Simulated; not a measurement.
# Li3LaBi2, r2SCAN0: a self-consistent calculation at fixed positions

Program: an electronic-structure code (development build), plane waves with its own PAW datasets. The cell is strained, with displaced atoms. It was generated, and needn't be a real material.

## Input

Lengths are in Å, energies in eV and positions fractional. Keys for the starting density, mixing and convergence are left out.

```yaml
crystal:
  lattice:
    - [4.784648, 0.001787, 0.001834]
    - [-2.390776, 4.143253, -0.001589]
    - [0.002943, -0.001245, 7.676005]
  atoms:
    - { symbol: Li, position: [0.34332, 0.64884, 0.641403] }
    - { symbol: Li, position: [0.651344, 0.288048, 0.36796] }
    - { symbol: Li, position: [0.983281, 0.993798, 0.502485] }
    - { symbol: La, position: [0.999304, 0.984233, 0.004977] }
    - { symbol: Bi, position: [0.331207, 0.659054, 0.268636] }
    - { symbol: Bi, position: [0.688364, 0.35618, 0.755724] }
kpoints:
  mp_grid: { grid: [3, 3, 1], shift: [0, 0, 0] }
magnetization:
  spin_polarized: false
scf:
  occupations: { method: fermi_dirac, width: 0.0209 }
hamiltonian:
  pseudopotentials: { kind: paw }
  xc: r2scan0
basis:
  ecutwfc: 500
```

## Result

The hybrid ran on the mesh above. Its free energy and density were then corrected to a 4×4×3 mesh, by adding the change that an r2SCAN run showed between the two meshes.

- Free energy: -31702.7435 eV per cell, -5283.7906 eV per atom (its zero depends on the PAW datasets)
- Valence electrons: 50
- k-points at the start of the run: 5
- Spin: not polarised

Electrons near each atom are the smooth valence density's integral over a sphere (radii in Å: Li 1.40, La 1.40, Bi 1.40). The spheres may overlap, only waves up to 11 Å⁻¹ are summed, and the values aren't ionic charges.

| Atom | Electrons |
|---|---|
| Li 1 | 2.66 |
| Li 2 | 2.66 |
| Li 3 | 2.43 |
| La 4 | 8.03 |
| Bi 5 | 13.05 |
| Bi 6 | 13.05 |

Long-wave Fourier components of the smooth valence density, as its integral over the cell times exp(-iG·r), in electrons:

| h k l | d, Å | Re | Im |
|---|---|---|---|
| 0 0 1 | 7.676 | 1.80 | -0.06 |
| 1 0 0 | 4.145 | -3.53 | 0.78 |
| 0 1 0 | 4.144 | -6.00 | 0.93 |
| 1 -1 0 | 4.142 | -4.27 | 0.11 |
| 0 0 2 | 3.838 | -12.8 | 2.68 |
| 1 0 1 | 3.648 | -9.57 | 1.98 |
| 0 1 -1 | 3.647 | -8.23 | 1.02 |
| 1 -1 1 | 3.647 | 19.0 | -2.03 |
| 1 0 -1 | 3.647 | 19.8 | 0.16 |
| 0 1 1 | 3.646 | 17.5 | -1.99 |
| 1 -1 -1 | 3.644 | -9.27 | -2.15 |
| 1 0 2 | 2.817 | 9.83 | -1.52 |
| 1 -1 2 | 2.817 | 14.4 | -2.26 |
| 0 1 -2 | 2.816 | 11.7 | 0.92 |

This state isn't known to be the ground state.
